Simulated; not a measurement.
# Bi4Au2, a composed functional: a self-consistent calculation at fixed positions

Program: an electronic-structure code (development build), plane waves with its own PAW datasets. The cell is a known structure type with other elements put in, at an estimated volume, with no exact symmetry. It was generated, and needn't be a real material.

## Input

Lengths are in Å, energies in eV and positions fractional. Keys for the starting density, mixing and convergence are left out.

```yaml
crystal:
  lattice:
    - [-0.0557704, 4.25992897, -0.02433945]
    - [6.63189082, -2.21355417, 0.11056441]
    - [1.19377225, 0.0154736, -5.51677524]
  atoms:
    - { symbol: Bi, position: [0.146089, 0.362208, 0.776588] }
    - { symbol: Bi, position: [0.735499, 0.675754, 0.285508] }
    - { symbol: Bi, position: [0.574898, 0.099862, 0.288776] }
    - { symbol: Bi, position: [0.444513, 0.896054, 0.835304] }
    - { symbol: Au, position: [0.245885, 0.428009, 0.221929] }
    - { symbol: Au, position: [0.837716, 0.555574, 0.802001] }
kpoints:
  mp_grid: { grid: [5, 3, 3], shift: [0.0, 0.0, 0.0] }
magnetization:
  spin_polarized: false
scf:
  occupations: { method: fermi_dirac }
  lower_state_search: "off"
hamiltonian:
  pseudopotentials: { kind: paw }
  xc: { exchange: { slater: 0.11, b88: 0.89 }, correlation: pbe }
basis:
  ecutwfc: 420
```

## Result

- Free energy: -75849.3671 eV per cell, -12641.5612 eV per atom (its zero depends on the PAW datasets)
- Energy extrapolated to zero smearing: -75849.3181 eV per cell
- Valence electrons: 98
- k-points at the start of the run: 23
- Spin: not polarised

Electrons near each atom are the smooth valence density's integral over a sphere (radii in Å: Bi 1.40, Au 1.40). The spheres may overlap, only waves up to 11 Å⁻¹ are summed, and the values aren't ionic charges.

| Atom | Electrons |
|---|---|
| Bi 1 | 13.32 |
| Bi 2 | 13.09 |
| Bi 3 | 12.82 |
| Bi 4 | 12.82 |
| Au 5 | 18.20 |
| Au 6 | 18.31 |

Long-wave Fourier components of the smooth valence density, as its integral over the cell times exp(-iG·r), in electrons:

| h k l | d, Å | Re | Im |
|---|---|---|---|
| 0 1 0 | 6.474 | -24.7 | 0.33 |
| 0 0 1 | 5.534 | 10.7 | -1.82 |
| 0 1 1 | 4.687 | -10.5 | -1.52 |
| 1 -1 0 | 4.079 | -5.14 | 6.72 |
| 1 0 0 | 4.013 | -5.45 | 1.03 |
| 0 1 -1 | 3.848 | 0.88 | 4.76 |
| 1 -1 -1 | 3.368 | -11.7 | 14.5 |
| 1 0 1 | 3.365 | -0.13 | 8.28 |
| 0 2 0 | 3.237 | 15.7 | 3.49 |
| 1 -1 1 | 3.205 | 4.52 | -10.4 |
| 1 0 -1 | 3.144 | 2.12 | -16.0 |
| 1 -2 0 | 3.074 | -34.3 | -4.00 |
| 0 2 1 | 3.070 | -6.28 | 12.0 |
| 1 1 0 | 2.990 | -36.8 | -0.18 |

This state isn't known to be the ground state.
